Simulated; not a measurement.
# Ti8O16, PBE +U: a self-consistent calculation at fixed positions

Program: an electronic-structure code (development build), plane waves with its own PAW datasets. The cell is a crystal's, with a point defect. It was generated, and needn't be a real material.

## Input

Lengths are in Å, energies in eV and positions fractional. Keys for the starting density, mixing and convergence are left out.

```yaml
crystal:
  lattice:
    - [4.60559724, 4.60559724, 0.0]
    - [-4.60559724, 4.60559724, 0.0]
    - [0.0, 0.0, 5.94122043]
  atoms:
    - { symbol: Ti, position: [0.0, 0.0, 0.0], spin: 1.0 }
    - { symbol: Ti, position: [0.0, 0.0, 0.5] }
    - { symbol: Ti, position: [0.5, 0.5, 0.0] }
    - { symbol: Ti, position: [0.5, 0.5, 0.5] }
    - { symbol: Ti, position: [0.5, 0.0, 0.25] }
    - { symbol: Ti, position: [0.5, 0.0, 0.75] }
    - { symbol: Ti, position: [0.0, 0.5, 0.25] }
    - { symbol: Ti, position: [0.0, 0.5, 0.75] }
    - { symbol: O, position: [0.319155526, 0.0, 0.0] }
    - { symbol: O, position: [0.304, 0.0, 0.5] }
    - { symbol: O, position: [0.804, 0.5, 0.0] }
    - { symbol: O, position: [0.804, 0.5, 0.5] }
    - { symbol: O, position: [0.680844474, 0.0, 0.0] }
    - { symbol: O, position: [0.696, 0.0, 0.5] }
    - { symbol: O, position: [0.196, 0.5, 0.0] }
    - { symbol: O, position: [0.196, 0.5, 0.5] }
    - { symbol: O, position: [0.5, 0.696, 0.25] }
    - { symbol: O, position: [0.5, 0.696, 0.75] }
    - { symbol: O, position: [0.0, 0.205878635, 0.2626003] }
    - { symbol: O, position: [0.0, 0.205878635, 0.7373997] }
    - { symbol: O, position: [0.5, 0.304, 0.25] }
    - { symbol: O, position: [0.5, 0.304, 0.75] }
    - { symbol: O, position: [0.0, 0.794121365, 0.2626003] }
    - { symbol: O, position: [0.0, 0.794121365, 0.7373997] }
kpoints:
  mp_grid: { grid: [3, 3, 3], shift: [0.5, 0.5, 0.0] }
magnetization:
  spin_polarized: true
scf:
  occupations: { method: fermi_dirac }
hamiltonian:
  pseudopotentials: { kind: paw }
  xc: pbe
  hubbard:
    projectors: all-electron-ortho-atomic
    sites: [{ species: Ti, l: d, u_eff: 4.12 }]
basis:
  ecutwfc: 420
total_charge: -1
```

## Result

- Free energy: -29070.4863 eV per cell, -1211.2703 eV per atom (its zero depends on the PAW datasets)
- Energy extrapolated to zero smearing: -29070.4853 eV per cell
- Valence electrons: 193
- k-points at the start of the run: 8
- Spin: collinear
- Total spin moment of the cell: about 1.0 μB

Electrons near each atom are the smooth valence density's integral over a sphere (radii in Å: Ti 1.40, O 0.95). The spheres may overlap, only waves up to 11 Å⁻¹ are summed, and the values aren't ionic charges. The spin moments are the program's own, from other spheres that don't overlap.

| Atom | Electrons | Spin moment, μB |
|---|---|---|
| Ti 1 | 11.32 | 0.71 |
| Ti 2 | 11.92 | 0.01 |
| Ti 3 | 11.84 | 0.00 |
| Ti 4 | 11.84 | 0.00 |
| Ti 5 | 12.04 | 0.00 |
| Ti 6 | 12.04 | 0.00 |
| Ti 7 | 12.03 | 0.01 |
| Ti 8 | 12.03 | 0.01 |
| O 9 | 5.84 | -0.01 |
| O 10 | 5.82 | 0.00 |
| O 11 | 5.82 | 0.00 |
| O 12 | 5.82 | 0.00 |
| O 13 | 5.84 | -0.01 |
| O 14 | 5.82 | 0.00 |
| O 15 | 5.82 | 0.00 |
| O 16 | 5.82 | 0.00 |
| O 17 | 5.81 | 0.00 |
| O 18 | 5.81 | 0.00 |
| O 19 | 5.82 | 0.00 |
| O 20 | 5.82 | 0.00 |
| O 21 | 5.81 | 0.00 |
| O 22 | 5.81 | 0.00 |
| O 23 | 5.82 | 0.00 |
| O 24 | 5.82 | 0.00 |

Long-wave Fourier components of the smooth valence density, as its integral over the cell times exp(-iG·r), in electrons:

| h k l | d, Å | Re | Im |
|---|---|---|---|
| 0 1 0 | 6.513 | -1.29 | 0.00 |
| 1 0 0 | 6.513 | -0.81 | 0.00 |
| 0 0 1 | 5.941 | -1.77 | 0.00 |
| 1 1 0 | 4.606 | -2.15 | 0.00 |
| 1 -1 0 | 4.606 | -2.15 | 0.00 |
| 0 1 1 | 4.389 | -0.38 | 0.00 |
| 0 1 -1 | 4.389 | -0.38 | 0.00 |
| 1 0 1 | 4.389 | -2.56 | 0.00 |
| 1 0 -1 | 4.389 | -2.56 | 0.00 |
| 1 1 1 | 3.640 | -1.23 | 0.00 |
| 1 1 -1 | 3.640 | -1.23 | 0.00 |
| 1 -1 1 | 3.640 | -1.23 | 0.00 |
| 1 -1 -1 | 3.640 | -1.23 | 0.00 |
| 0 2 0 | 3.257 | 66.9 | 0.00 |

This state isn't known to be the ground state.
